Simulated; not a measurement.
# LiRhF6, r2SCAN with spin-orbit coupling: a self-consistent calculation at fixed positions

Program: an electronic-structure code (development build), plane waves with its own PAW datasets. The cell is strained, with displaced atoms. It was generated, and needn't be a real material.

## Input

Lengths are in Å, energies in eV and positions fractional. Keys for the starting density, mixing and convergence are left out.

```yaml
crystal:
  lattice:
    - [2.56949, 4.46088, 0.029353]
    - [-2.599929, 4.478454, 0.066693]
    - [-0.02347, -2.929855, 4.637893]
  atoms:
    - { symbol: Li, position: [0.483186, 0.493606, 0.477264] }
    - { symbol: Rh, position: [0.998549, 0.99907, 0.005439] }
    - { symbol: F, position: [0.233189, 0.901016, 0.78966] }
    - { symbol: F, position: [0.637592, 0.232718, 0.770805] }
    - { symbol: F, position: [0.89561, 0.637659, 0.761405] }
    - { symbol: F, position: [0.772166, 0.093865, 0.23898] }
    - { symbol: F, position: [0.373667, 0.772837, 0.246491] }
    - { symbol: F, position: [0.09585, 0.370494, 0.22734] }
kpoints:
  mp_grid: { grid: [4, 4, 4], shift: [0.5, 0.5, 0.0] }
magnetization:
  noncollinear: true
  spin_orbit: true
scf:
  occupations: { method: gaussian, width: 0.1248 }
hamiltonian:
  pseudopotentials: { kind: paw_fr }
  xc: r2scan
basis:
  ecutwfc: 500
```

## Result

- Free energy: -11469.8457 eV per cell, -1433.7307 eV per atom (its zero depends on the PAW datasets)
- Energy extrapolated to zero smearing: -11469.8036 eV per cell
- Valence electrons: 62
- k-points at the start of the run: 32
- Spin: spinor wavefunctions, with every site's spin moment under 0.01 μB

Electrons near each atom are the smooth valence density's integral over a sphere (radii in Å: Li 1.40, Rh 1.40, F 0.96). The spheres may overlap, only waves up to 11 Å⁻¹ are summed, and the values aren't ionic charges.

| Atom | Electrons |
|---|---|
| Li 1 | 2.80 |
| Rh 2 | 17.18 |
| F 3 | 6.72 |
| F 4 | 6.69 |
| F 5 | 6.67 |
| F 6 | 6.70 |
| F 7 | 6.69 |
| F 8 | 6.68 |

Long-wave Fourier components of the smooth valence density, as the integral over the cell of the density times exp(-iG·r), in electrons:

| h k l | d, Å | Re | Im |
|---|---|---|---|
| 0 0 1 | 4.669 | 15.5 | -0.98 |
| 0 1 0 | 4.302 | 14.2 | 0.34 |
| 1 0 0 | 4.249 | 13.8 | 0.44 |
| 1 1 -1 | 4.231 | 14.2 | -0.10 |
| 1 1 0 | 3.804 | 17.9 | 0.04 |
| 1 0 -1 | 3.766 | 18.7 | -0.32 |
| 0 1 -1 | 3.739 | 18.3 | 0.23 |
| 0 1 1 | 2.792 | 8.82 | -0.44 |
| 1 0 1 | 2.752 | 8.24 | -0.48 |
| 1 1 -2 | 2.728 | 7.30 | -2.07 |
| 1 2 -1 | 2.588 | -2.83 | 1.08 |
| 1 -1 0 | 2.584 | -2.97 | 0.41 |
| 2 1 -1 | 2.574 | -3.76 | 0.15 |
| 1 1 1 | 2.397 | 5.09 | -0.76 |

A later search on this cell and these settings reached a state 59 meV per atom lower, so the state above isn't the ground state.
